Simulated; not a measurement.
# Ge4N4O2, BLYP: a self-consistent calculation at fixed positions

Program: an electronic-structure code (development build), plane waves with its own PAW datasets. The cell matches entry 1001313 of the Crystallography Open Database, at 1.043 times its volume per atom.

## Input

Lengths are in Å, energies in eV and positions fractional. Keys for the starting density, mixing and convergence are left out.

```yaml
crystal:
  lattice:
    - [4.695394, 2.897665, 0.0]
    - [4.695394, -2.897665, 0.0]
    - [0.0, 0.0, -5.147235]
  atoms:
    - { symbol: Ge, position: [0.319, 0.029, 0.643] }
    - { symbol: Ge, position: [0.681, 0.971, 0.143] }
    - { symbol: Ge, position: [0.971, 0.681, 0.643] }
    - { symbol: Ge, position: [0.029, 0.319, 0.143] }
    - { symbol: "N", position: [0.34, 0.056, 0.299] }
    - { symbol: "N", position: [0.66, 0.944, 0.799] }
    - { symbol: "N", position: [0.944, 0.66, 0.299] }
    - { symbol: "N", position: [0.056, 0.34, 0.799] }
    - { symbol: O, position: [0.272, 0.728, 0.77] }
    - { symbol: O, position: [0.728, 0.272, 0.27] }
kpoints:
  mp_grid: { grid: [4, 4, 4], shift: [0.5, 0.5, 0.5] }
magnetization:
  spin_polarized: false
scf:
  occupations: { method: fermi_dirac }
  lower_state_search: "off"
hamiltonian:
  pseudopotentials: { kind: paw }
  xc: blyp
basis:
  ecutwfc: 420
```

## Result

- Free energy: -19899.9748 eV per cell, -1989.9975 eV per atom (its zero depends on the PAW datasets)
- Energy extrapolated to zero smearing: -19899.9748 eV per cell
- Valence electrons: 88
- k-points at the start of the run: 12
- Spin: not polarised

Electrons near each atom are the smooth valence density's integral over a sphere (radii in Å: Ge 1.40, N 1.02, O 0.95). The spheres may overlap, only waves up to 11 Å⁻¹ are summed, and the values aren't ionic charges.

| Atom | Electrons |
|---|---|
| Ge 1 | 14.14 |
| Ge 2 | 14.14 |
| Ge 3 | 14.14 |
| Ge 4 | 14.14 |
| N 5 | 5.13 |
| N 6 | 5.13 |
| N 7 | 5.13 |
| N 8 | 5.13 |
| O 9 | 5.64 |
| O 10 | 5.64 |

Long-wave Fourier components of the smooth valence density, as its integral over the cell times exp(-iG·r), in electrons:

| h k l | d, Å | Re | Im |
|---|---|---|---|
| 0 1 0 | 4.932 | 15.1 | 0.00 |
| 1 0 0 | 4.932 | 15.1 | 0.00 |
| 1 1 0 | 4.695 | -29.4 | 0.00 |
| 0 1 1 | 3.561 | -17.6 | -9.25 |
| 0 1 -1 | 3.561 | 17.6 | -9.25 |
| 1 0 1 | 3.561 | 17.6 | 9.25 |
| 1 0 -1 | 3.561 | -17.6 | 9.25 |
| 1 -1 0 | 2.898 | -20.7 | 0.00 |
| 1 2 0 | 2.754 | -30.1 | 0.00 |
| 2 1 0 | 2.754 | -30.1 | 0.00 |
| 0 0 2 | 2.574 | -25.8 | -24.9 |
| 1 -1 1 | 2.525 | 12.9 | 24.8 |
| 1 -1 -1 | 2.525 | -12.9 | 24.8 |
| 0 2 0 | 2.466 | -0.71 | 0.00 |

This state isn't known to be the ground state.
